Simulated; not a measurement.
# KNaF, r2SCAN: a self-consistent calculation at fixed positions

Program: an electronic-structure code (development build), plane waves with its own PAW datasets. The system is an isolated atom, molecule or cluster in a periodic box.

## Input

Lengths are in Å, energies in eV and positions fractional. Keys for the starting density, mixing and convergence are left out.

```yaml
crystal:
  lattice:
    - [12.705785, 0.0, 0.0]
    - [0.0, 10.864901, 0.0]
    - [0.0, 0.0, 11.659367]
  atoms:
    - { symbol: K, position: [0.612686096, 0.46925278, 0.401195668], spin: 0.3333 }
    - { symbol: Na, position: [0.410737551, 0.559307968, 0.598804332], spin: 0.3333 }
    - { symbol: F, position: [0.387313904, 0.440692032, 0.450912311], spin: 0.3333 }
kpoints:
  mp_grid: { grid: [1, 1, 1], shift: [0.0, 0.0, 0.0] }
magnetization:
  spin_polarized: true
scf:
  occupations: { method: fermi_dirac, width: 0.0232 }
hamiltonian:
  pseudopotentials: { kind: paw }
  xc: r2scan
basis:
  ecutwfc: 500
```

## Result

- Free energy: -3840.9321 eV per cell, -1280.3107 eV per atom (its zero depends on the PAW datasets)
- Energy extrapolated to zero smearing: -3840.9321 eV per cell
- Valence electrons: 25
- k-points at the start of the run: 1
- Spin: collinear
- Total spin moment of the cell: about 1.0 μB

Electrons near each atom are the smooth valence density's integral over a sphere (radii in Å: K 1.40, Na 1.40, F 0.96). The spheres may overlap, only waves up to 11 Å⁻¹ are summed, and the values aren't ionic charges. The spin moments are the program's own, from other spheres that don't overlap.

| Atom | Electrons | Spin moment, μB |
|---|---|---|
| K 1 | 7.78 | 0.03 |
| Na 2 | 8.22 | 0.02 |
| F 3 | 6.67 | 0.01 |

Long-wave Fourier components of the smooth valence density, as its integral over the cell times exp(-iG·r), in electrons:

| h k l | d, Å | Re | Im |
|---|---|---|---|
| 1 0 0 | 12.706 | -19.3 | -3.90 |
| 0 0 1 | 11.659 | -20.7 | -1.95 |
| 0 1 0 | 10.865 | -22.8 | -1.05 |
| 1 0 1 | 8.591 | 19.9 | 4.83 |
| 1 0 -1 | 8.591 | 12.1 | 2.90 |
| 1 1 0 | 8.258 | 18.3 | 3.93 |
| 1 -1 0 | 8.258 | 16.9 | 2.93 |
| 0 1 1 | 7.949 | 15.5 | 3.19 |
| 0 1 -1 | 7.949 | 22.4 | -0.74 |
| 1 1 1 | 6.739 | -15.9 | -4.27 |
| 1 1 -1 | 6.739 | -14.0 | -3.94 |
| 1 -1 1 | 6.739 | -20.7 | -4.62 |
| 1 -1 -1 | 6.739 | -7.94 | -0.84 |
| 2 0 0 | 6.353 | 5.84 | 6.78 |

This state isn't known to be the ground state.
